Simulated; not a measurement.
# Rb2Al2F8, PBE: a self-consistent calculation at fixed positions

Program: an electronic-structure code (development build), plane waves with its own PAW datasets. The cell is a slab in vacuum. It was generated, and needn't be a real material.

## Input

Lengths are in Å, energies in eV and positions fractional. Keys for the starting density, mixing and convergence are left out.

```yaml
crystal:
  lattice:
    - [5.288568, 0.0, 0.0]
    - [-0.165622, 5.26727, 0.0]
    - [0.0, 0.0, 21.73819169]
  atoms:
    - { symbol: Rb, position: [0.984266, 0.48361, 0.54150734] }
    - { symbol: Rb, position: [0.474761, 0.973805, 0.54157408] }
    - { symbol: Al, position: [0.998554, 0.004053, 0.39735578] }
    - { symbol: Al, position: [0.484351, 0.496841, 0.39288291] }
    - { symbol: F, position: [0.284418, 0.22188, 0.39337961] }
    - { symbol: F, position: [0.788589, 0.291099, 0.39435781] }
    - { symbol: F, position: [0.715378, 0.775715, 0.39314308] }
    - { symbol: F, position: [0.209134, 0.7017, 0.39101689] }
    - { symbol: F, position: [0.97802, 0.994431, 0.47367678] }
    - { symbol: F, position: [0.475039, 0.495425, 0.60898312] }
    - { symbol: F, position: [0.990475, 0.991039, 0.60635514] }
    - { symbol: F, position: [0.49324, 0.499397, 0.47680061] }
kpoints:
  mp_grid: { grid: [4, 4, 1], shift: [0.0, 0.0, 0.0] }
magnetization:
  spin_polarized: false
scf:
  occupations: { method: fermi_dirac, width: 0.0158 }
  lower_state_search: "off"
hamiltonian:
  pseudopotentials: { kind: paw }
  xc: pbe
efield:
  axis: 3
  dipole_correction: true
  amplitude: -0.136
basis:
  ecutwfc: 420
```

## Result

- Free energy: -14086.4462 eV per cell, -1173.8705 eV per atom (its zero depends on the PAW datasets)
- Energy extrapolated to zero smearing: -14086.4334 eV per cell
- Valence electrons: 80
- k-points at the start of the run: 10
- Spin: not polarised

Electrons near each atom are the smooth valence density's integral over a sphere (radii in Å: Rb 1.40, Al 1.40, F 0.96). The spheres may overlap, only waves up to 11 Å⁻¹ are summed, and the values aren't ionic charges.

| Atom | Electrons |
|---|---|
| Rb 1 | 7.45 |
| Rb 2 | 7.45 |
| Al 3 | 3.69 |
| Al 4 | 3.55 |
| F 5 | 6.79 |
| F 6 | 6.74 |
| F 7 | 6.76 |
| F 8 | 6.75 |
| F 9 | 6.79 |
| F 10 | 6.54 |
| F 11 | 6.55 |
| F 12 | 6.73 |

Long-wave Fourier components of the smooth valence density, as its integral over the cell times exp(-iG·r), in electrons:

| h k l | d, Å | Re | Im |
|---|---|---|---|
| 0 0 1 | 21.738 | -68.0 | -9.49 |
| 0 0 2 | 10.869 | 37.9 | 13.9 |
| 0 0 3 | 7.246 | -3.54 | -11.3 |
| 0 0 4 | 5.434 | -20.7 | 3.48 |
| 1 0 0 | 5.286 | 0.48 | -0.47 |
| 0 1 0 | 5.267 | -1.53 | 0.69 |
| 1 0 1 | 5.136 | 0.07 | -0.17 |
| 1 0 -1 | 5.136 | -0.92 | 0.61 |
| 0 1 1 | 5.119 | 0.99 | 0.16 |
| 0 1 -1 | 5.119 | 1.26 | -1.28 |
| 1 0 2 | 4.754 | -0.68 | 0.93 |
| 1 0 -2 | 4.754 | 1.18 | -0.20 |
| 0 1 2 | 4.740 | 0.17 | -0.83 |
| 0 1 -2 | 4.740 | -0.50 | 1.37 |

This state isn't known to be the ground state.
